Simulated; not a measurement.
# Rb2Li2S2, a composed functional: a self-consistent calculation at fixed positions

Program: an electronic-structure code (development build), plane waves with its own PAW datasets. The cell is a known structure type with other elements put in, then strained and with its atoms displaced. It was generated, and needn't be a real material.

## Input

Lengths are in Å, energies in eV and positions fractional. Keys for the starting density, mixing and convergence are left out.

```yaml
crystal:
  lattice:
    - [2.647176, 4.691502, -0.017752]
    - [-2.698357, 4.721052, 0.005751]
    - [-0.038599, -0.011379, 8.937972]
  atoms:
    - { symbol: Rb, position: [0.001275, 0.987411, 0.998145] }
    - { symbol: Rb, position: [0.987442, 0.025445, 0.499388] }
    - { symbol: Li, position: [0.670399, 0.663535, 0.235989] }
    - { symbol: Li, position: [0.355431, 0.300807, 0.755896] }
    - { symbol: S, position: [0.327544, 0.349687, 0.258111] }
    - { symbol: S, position: [0.640901, 0.658029, 0.730554] }
kpoints:
  mp_grid: { grid: [4, 4, 2], shift: [0.5, 0.0, 0.0] }
magnetization:
  spin_polarized: false
scf:
  occupations: { method: fermi_dirac, width: 0.0289 }
  lower_state_search: "off"
hamiltonian:
  pseudopotentials: { kind: paw }
  xc:
    exchange: { pbe: { weight: 1.0, kappa: 1.037, mu: 0.2619 } }
    correlation: pbesol
basis:
  ecutwfc: 420
```

## Result

- Free energy: -8852.0219 eV per cell, -1475.3370 eV per atom (its zero depends on the PAW datasets)
- Energy extrapolated to zero smearing: -8852.0219 eV per cell
- Valence electrons: 36
- k-points at the start of the run: 16
- Spin: not polarised

Electrons near each atom are the smooth valence density's integral over a sphere (radii in Å: Rb 1.40, Li 1.40, S 1.32). The spheres may overlap, only waves up to 11 Å⁻¹ are summed, and the values aren't ionic charges.

| Atom | Electrons |
|---|---|
| Rb 1 | 7.44 |
| Rb 2 | 7.44 |
| Li 3 | 2.21 |
| Li 4 | 2.22 |
| S 5 | 5.12 |
| S 6 | 5.12 |

Long-wave Fourier components of the smooth valence density, as the integral over the cell of the density times exp(-iG·r), in electrons:

| h k l | d, Å | Re | Im |
|---|---|---|---|
| 0 0 1 | 8.938 | -0.69 | 0.03 |
| 1 1 0 | 4.706 | 6.73 | -0.39 |
| 0 1 0 | 4.670 | 5.30 | -0.56 |
| 1 0 0 | 4.626 | 4.95 | 0.11 |
| 0 0 2 | 4.469 | -0.79 | -0.65 |
| 1 1 -1 | 4.169 | -4.18 | 0.54 |
| 1 1 1 | 4.160 | 4.37 | 1.60 |
| 0 1 1 | 4.150 | -2.89 | 1.83 |
| 0 1 -1 | 4.128 | 3.48 | 0.54 |
| 1 0 -1 | 4.123 | 3.75 | 0.31 |
| 1 0 1 | 4.094 | -3.14 | -1.51 |
| 1 1 -2 | 3.245 | 14.6 | -0.22 |
| 0 1 2 | 3.239 | 15.2 | 0.28 |
| 1 1 2 | 3.236 | 12.0 | 0.42 |

This state isn't known to be the ground state.
